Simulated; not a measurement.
# CoS4Mo2, a composed functional: a self-consistent calculation at fixed positions

Program: an electronic-structure code (development build), plane waves with its own PAW datasets. The cell is a slab in vacuum. It was generated, and needn't be a real material.

## Input

Lengths are in Å, energies in eV and positions fractional. Keys for the starting density, mixing and convergence are left out.

```yaml
crystal:
  lattice:
    - [6.639268, 0.0, 0.0]
    - [-2.565786, 5.160167, 0.0]
    - [0.0, 0.0, 19.10975077]
  atoms:
    - { symbol: Co, position: [0.932279, 0.973402, 0.50822794] }
    - { symbol: S, position: [0.600482, 0.967275, 0.5552009] }
    - { symbol: S, position: [0.251129, 0.967466, 0.4447991] }
    - { symbol: S, position: [0.117316, 0.387278, 0.52135937] }
    - { symbol: S, position: [0.740168, 0.525608, 0.4924566] }
    - { symbol: Mo, position: [0.40196, 0.262657, 0.54932935] }
    - { symbol: Mo, position: [0.468647, 0.72033, 0.47041058] }
kpoints:
  mp_grid: { grid: [3, 4, 1], shift: [0.0, 0.5, 0.0] }
magnetization:
  spin_polarized: false
scf:
  occupations: { method: fermi_dirac }
  lower_state_search: "off"
hamiltonian:
  pseudopotentials: { kind: paw }
  xc: { exchange: { slater: 0.19, rpbe: 0.81 }, correlation: pbe }
efield:
  axis: 3
  dipole_correction: true
basis:
  ecutwfc: 420
```

## Result

- Free energy: -18555.2441 eV per cell, -2650.7492 eV per atom (its zero depends on the PAW datasets)
- Energy extrapolated to zero smearing: -18555.1061 eV per cell
- Valence electrons: 69
- k-points at the start of the run: 6
- Spin: not polarised

Electrons near each atom are the smooth valence density's integral over a sphere (radii in Å: Co 1.39, S 1.32, Mo 1.40). The spheres may overlap, only waves up to 11 Å⁻¹ are summed, and the values aren't ionic charges.

| Atom | Electrons |
|---|---|
| Co 1 | 16.73 |
| S 2 | 5.62 |
| S 3 | 5.26 |
| S 4 | 5.47 |
| S 5 | 5.36 |
| Mo 6 | 12.58 |
| Mo 7 | 12.82 |

Long-wave Fourier components of the smooth valence density, as the integral over the cell of the density times exp(-iG·r), in electrons:

| h k l | d, Å | Re | Im |
|---|---|---|---|
| 0 0 1 | 19.110 | -66.2 | 3.01 |
| 0 0 2 | 9.555 | 58.5 | -5.45 |
| 0 0 3 | 6.370 | -47.7 | 6.95 |
| 1 0 0 | 5.945 | -7.35 | -2.99 |
| 1 0 1 | 5.677 | 5.69 | 1.57 |
| 1 0 -1 | 5.677 | 7.03 | 3.29 |
| 1 -1 0 | 5.211 | 18.1 | 5.40 |
| 0 1 0 | 5.160 | 12.9 | 1.96 |
| 1 0 2 | 5.048 | -2.57 | 0.36 |
| 1 0 -2 | 5.048 | -4.75 | -2.17 |
| 1 -1 1 | 5.028 | -17.1 | -3.56 |
| 1 -1 -1 | 5.028 | -18.7 | -7.64 |
| 0 1 1 | 4.982 | -6.94 | -1.62 |
| 0 1 -1 | 4.982 | -17.8 | -2.79 |

This state isn't known to be the ground state. Spin polarisation was switched off, and a magnetic state may lie much lower.
